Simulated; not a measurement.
# Cu8La4, r2SCAN: a self-consistent calculation at fixed positions

Program: an electronic-structure code (development build), plane waves with its own PAW datasets. The cell is a known structure type with other elements put in, at an estimated volume. It was generated, and needn't be a real material.

## Input

Lengths are in Å, energies in eV and positions fractional. Keys for the starting density, mixing and convergence are left out.

```yaml
crystal:
  lattice:
    - [5.602065, 0.0, 0.0]
    - [-2.801033, 4.851531, 0.0]
    - [0.0, 0.0, 9.131653]
  atoms:
    - { symbol: Cu, position: [0.0, 0.0, 0.0] }
    - { symbol: Cu, position: [0.0, 0.0, 0.5] }
    - { symbol: La, position: [0.3333, 0.6667, 0.063] }
    - { symbol: La, position: [0.6666, 0.3333, 0.563] }
    - { symbol: La, position: [0.3333, 0.6667, 0.437] }
    - { symbol: La, position: [0.6667, 0.3334, 0.937] }
    - { symbol: Cu, position: [0.833, 0.666, 0.25] }
    - { symbol: Cu, position: [0.167, 0.833, 0.75] }
    - { symbol: Cu, position: [0.334, 0.167, 0.25] }
    - { symbol: Cu, position: [0.167, 0.334, 0.75] }
    - { symbol: Cu, position: [0.833, 0.167, 0.25] }
    - { symbol: Cu, position: [0.666, 0.833, 0.75] }
kpoints:
  mp_grid: { grid: [4, 4, 2], shift: [0.0, 0.0, 0.5] }
magnetization:
  spin_polarized: false
scf:
  occupations: { method: fermi_dirac }
  lower_state_search: "off"
hamiltonian:
  pseudopotentials: { kind: paw }
  xc: r2scan
basis:
  ecutwfc: 500
```

## Result

- Free energy: -78109.0527 eV per cell, -6509.0877 eV per atom (its zero depends on the PAW datasets)
- Energy extrapolated to zero smearing: -78108.9137 eV per cell
- Valence electrons: 196
- k-points at the start of the run: 10
- Spin: not polarised

Electrons near each atom are the smooth valence density's integral over a sphere (radii in Å: Cu 1.40, La 1.40). The spheres may overlap, only waves up to 11 Å⁻¹ are summed, and the values aren't ionic charges.

| Atom | Electrons |
|---|---|
| Cu 1 | 18.35 |
| Cu 2 | 18.35 |
| La 3 | 8.24 |
| La 4 | 8.24 |
| La 5 | 8.24 |
| La 6 | 8.24 |
| Cu 7 | 18.34 |
| Cu 8 | 18.34 |
| Cu 9 | 18.34 |
| Cu 10 | 18.34 |
| Cu 11 | 18.34 |
| Cu 12 | 18.34 |

Long-wave Fourier components of the smooth valence density, as the integral over the cell of the density times exp(-iG·r), in electrons:

| h k l | d, Å | Re | Im |
|---|---|---|---|
| 1 -1 0 | 4.851 | 36.7 | 0.00 |
| 0 1 0 | 4.851 | 36.7 | 0.00 |
| 1 0 0 | 4.851 | 36.7 | 0.00 |
| 0 0 2 | 4.566 | -48.4 | 0.00 |
| 1 -1 1 | 4.284 | -20.4 | 0.00 |
| 1 -1 -1 | 4.284 | 20.4 | 0.00 |
| 0 1 1 | 4.284 | -20.4 | 0.00 |
| 0 1 -1 | 4.284 | 20.4 | 0.00 |
| 1 0 1 | 4.284 | 20.4 | 0.00 |
| 1 0 -1 | 4.284 | -20.4 | 0.00 |
| 1 -1 2 | 3.325 | 9.01 | 0.00 |
| 1 -1 -2 | 3.325 | 9.01 | 0.00 |
| 0 1 2 | 3.325 | 9.01 | 0.00 |
| 0 1 -2 | 3.325 | 9.01 | 0.00 |

This state isn't known to be the ground state.
